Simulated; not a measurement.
# Ni4Y2, a composed functional: a self-consistent calculation at fixed positions

Program: an electronic-structure code (development build), plane waves with its own PAW datasets. The cell is a known structure type with other elements put in, then strained and with its atoms displaced. It was generated, and needn't be a real material.

## Input

Lengths are in Å, energies in eV and positions fractional. Keys for the starting density, mixing and convergence are left out.

```yaml
crystal:
  lattice:
    - [0.029608, 3.573703, 3.564459]
    - [3.81685, 0.036726, 3.557341]
    - [3.872119, 3.621854, -0.018543]
  atoms:
    - { symbol: Ni, position: [0.624467, 0.626872, 0.627481], spin: 2.0 }
    - { symbol: Ni, position: [0.125708, 0.636813, 0.626808], spin: -2.0 }
    - { symbol: Ni, position: [0.625877, 0.626122, 0.124309], spin: 2.0 }
    - { symbol: Ni, position: [0.627011, 0.10724, 0.638859], spin: -2.0 }
    - { symbol: "Y", position: [0.999575, 0.992982, 0.00694] }
    - { symbol: "Y", position: [0.248613, 0.256632, 0.236626] }
kpoints:
  mp_grid: { grid: [3, 3, 3], shift: [0, 0, 0] }
magnetization:
  spin_polarized: true
scf:
  occupations: { method: fermi_dirac, width: 0.0125 }
hamiltonian:
  pseudopotentials: { kind: paw }
  xc: { exchange: pbe, correlation: pbe, exx: { coeff: 0.101 } }
basis:
  ecutwfc: 420
```

## Result

The hybrid ran on the mesh above. Its free energy and density were then corrected to a 4×4×4 mesh, by adding the change that a PBE run showed between the two meshes.

- Free energy: -31056.7868 eV per cell, -5176.1311 eV per atom (its zero depends on the PAW datasets)
- Valence electrons: 94
- k-points at the start of the run: 14
- Spin: collinear
- Total spin moment of the cell: about 0.0 μB

Electrons near each atom are the smooth valence density's integral over a sphere (radii in Å: Ni 1.38, Y 1.40). The spheres may overlap, only waves up to 11 Å⁻¹ are summed, and the values aren't ionic charges. The spin moments are the program's own, from other spheres that don't overlap.

| Atom | Electrons | Spin moment, μB |
|---|---|---|
| Ni 1 | 17.66 | -0.01 |
| Ni 2 | 17.67 | -0.01 |
| Ni 3 | 17.67 | 0.00 |
| Ni 4 | 17.66 | 0.00 |
| Y 5 | 8.96 | -0.01 |
| Y 6 | 8.96 | -0.01 |

Long-wave Fourier components of the smooth valence density, as its integral over the cell times exp(-iG·r), in electrons:

| h k l | d, Å | Re | Im |
|---|---|---|---|
| 0 0 1 | 4.265 | -12.8 | 15.8 |
| 1 1 1 | 4.236 | -15.8 | -14.0 |
| 1 0 0 | 4.192 | -14.6 | 14.9 |
| 0 1 0 | 4.183 | -12.9 | 17.4 |
| 0 1 1 | 3.829 | -2.03 | -0.22 |
| 1 0 1 | 3.579 | -1.37 | -0.76 |
| 1 1 0 | 3.570 | -0.60 | 0.37 |
| 1 1 2 | 2.645 | 8.77 | -1.27 |
| 1 0 -1 | 2.620 | 8.73 | 1.10 |
| 1 2 1 | 2.602 | 8.60 | -3.12 |
| 1 -1 0 | 2.585 | 8.70 | 0.92 |
| 0 1 -1 | 2.531 | 8.54 | -3.20 |
| 2 1 1 | 2.524 | 8.35 | 1.52 |
| 0 1 2 | 2.299 | 20.3 | 19.3 |

This state isn't known to be the ground state.
